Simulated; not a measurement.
# Br2O4Cr2, a composed functional: a self-consistent calculation at fixed positions

Program: an electronic-structure code (development build), plane waves with its own PAW datasets. The cell is a known structure type with other elements put in, at an estimated volume. It was generated, and needn't be a real material.

## Input

Lengths are in Å, energies in eV and positions fractional. Keys for the starting density, mixing and convergence are left out.

```yaml
crystal:
  lattice:
    - [3.885334, 0.0, 0.0]
    - [1.942667, -9.557203, 0.0]
    - [0.0, 0.0, -3.766106]
  atoms:
    - { symbol: Br, position: [0.18534, 0.62932, 0.75] }
    - { symbol: Br, position: [0.81466, 0.37068, 0.25] }
    - { symbol: O, position: [0.03554, 0.92892, 0.75] }
    - { symbol: O, position: [0.96446, 0.07108, 0.25] }
    - { symbol: Cr, position: [0.92182, 0.15636, 0.75] }
    - { symbol: Cr, position: [0.07818, 0.84364, 0.25] }
    - { symbol: O, position: [0.41922, 0.16156, 0.75] }
    - { symbol: O, position: [0.58078, 0.83844, 0.25] }
kpoints:
  mp_grid: { grid: [4, 1, 4], shift: [0, 0, 0] }
magnetization:
  spin_polarized: false
scf:
  occupations: { method: fermi_dirac, width: 0.065 }
hamiltonian:
  pseudopotentials: { kind: paw }
  xc:
    exchange: pbe
    correlation: pbe
    exx: [{ coeff: 0.295, omega: 0.416 }, { coeff: 0.099 }]
basis:
  ecutwfc: 420
```

## Result

The hybrid ran on the mesh above. Its free energy and density were then corrected to a 5×2×5 mesh, by adding the change that a PBE run showed between the two meshes.

- Free energy: -14583.6654 eV per cell, -1822.9582 eV per atom (its zero depends on the PAW datasets)
- Valence electrons: 66
- k-points at the start of the run: 9
- Spin: not polarised

Electrons near each atom are the smooth valence density's integral over a sphere (radii in Å: Br 1.40, O 0.95, Cr 1.40). The spheres may overlap, only waves up to 11 Å⁻¹ are summed, and the values aren't ionic charges.

| Atom | Electrons |
|---|---|
| Br 1 | 5.92 |
| Br 2 | 5.92 |
| O 3 | 5.51 |
| O 4 | 5.51 |
| Cr 5 | 13.41 |
| Cr 6 | 13.41 |
| O 7 | 5.52 |
| O 8 | 5.52 |

Long-wave Fourier components of the smooth valence density, as its integral over the cell times exp(-iG·r), in electrons:

| h k l | d, Å | Re | Im |
|---|---|---|---|
| 0 1 0 | 9.557 | 22.6 | 0.00 |
| 0 2 0 | 4.779 | -7.32 | 0.00 |
| 1 0 0 | 3.808 | 22.3 | 0.00 |
| 1 1 0 | 3.808 | 22.3 | 0.00 |
| 0 1 1 | 3.504 | 15.2 | 0.00 |
| 0 1 -1 | 3.504 | -15.2 | 0.00 |
| 1 2 0 | 3.317 | 2.53 | 0.00 |
| 1 -1 0 | 3.317 | 2.53 | 0.00 |
| 0 3 0 | 3.186 | -20.5 | 0.00 |
| 0 2 1 | 2.958 | 23.0 | 0.00 |
| 0 2 -1 | 2.958 | -23.0 | 0.00 |
| 1 3 0 | 2.725 | 1.22 | 0.00 |
| 1 -2 0 | 2.725 | 1.22 | 0.00 |
| 1 0 1 | 2.678 | 1.78 | 0.00 |

This state isn't known to be the ground state.
